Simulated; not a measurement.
# CoSe, PBE: a self-consistent calculation at fixed positions

Program: an electronic-structure code (development build), plane waves with its own PAW datasets. The cell is a known structure type with other elements put in, at an estimated volume. It was generated, and needn't be a real material.

## Input

Lengths are in Å, energies in eV and positions fractional. Keys for the starting density, mixing and convergence are left out.

```yaml
crystal:
  lattice:
    - [0.0, 2.80414044, 2.80414044]
    - [2.80414044, 0.0, 2.80414044]
    - [2.80414044, 2.80414044, 0.0]
  atoms:
    - { symbol: Co, position: [0.0, 0.0, 0.0], spin: 3.0 }
    - { symbol: Se, position: [0.25, 0.25, 0.25] }
kpoints:
  mp_grid: { grid: [6, 6, 6], shift: [0.0, 0.0, 0.0] }
magnetization:
  spin_polarized: true
scf:
  occupations: { method: fermi_dirac, width: 0.0435 }
hamiltonian:
  pseudopotentials: { kind: paw }
  xc: pbe
basis:
  ecutwfc: 420
```

## Result

- Free energy: -10595.1647 eV per cell, -5297.5823 eV per atom (its zero depends on the PAW datasets)
- Energy extrapolated to zero smearing: -10595.1583 eV per cell
- Valence electrons: 33
- k-points at the start of the run: 16
- Spin: collinear
- Total spin moment of the cell: about 2.1 μB

Electrons near each atom are the smooth valence density's integral over a sphere (radii in Å: Co 1.39, Se 1.40). The spheres may overlap, only waves up to 11 Å⁻¹ are summed, and the values aren't ionic charges. The spin moments are the program's own, from other spheres that don't overlap.

| Atom | Electrons | Spin moment, μB |
|---|---|---|
| Co 1 | 16.37 | 1.84 |
| Se 2 | 15.10 | 0.08 |

Long-wave Fourier components of the smooth valence density, as the integral over the cell of the density times exp(-iG·r), in electrons:

| h k l | d, Å | Re | Im |
|---|---|---|---|
| 0 1 0 | 3.238 | 13.0 | -11.4 |
| 1 0 0 | 3.238 | 13.0 | -11.4 |
| 1 1 1 | 3.238 | 13.0 | 11.4 |
| 0 0 1 | 3.238 | 13.0 | -11.4 |
| 0 1 1 | 2.804 | 1.73 | 0.00 |
| 1 0 1 | 2.804 | 1.73 | 0.00 |
| 1 1 0 | 2.804 | 1.73 | 0.00 |
| 1 -1 0 | 1.983 | 17.2 | 0.00 |
| 1 2 1 | 1.983 | 17.2 | 0.00 |
| 2 1 1 | 1.983 | 17.2 | 0.00 |
| 0 1 -1 | 1.983 | 17.2 | 0.00 |
| 1 0 -1 | 1.983 | 17.2 | 0.00 |
| 1 1 2 | 1.983 | 17.2 | 0.00 |
| 0 2 1 | 1.691 | 8.16 | 6.45 |

This state isn't known to be the ground state.
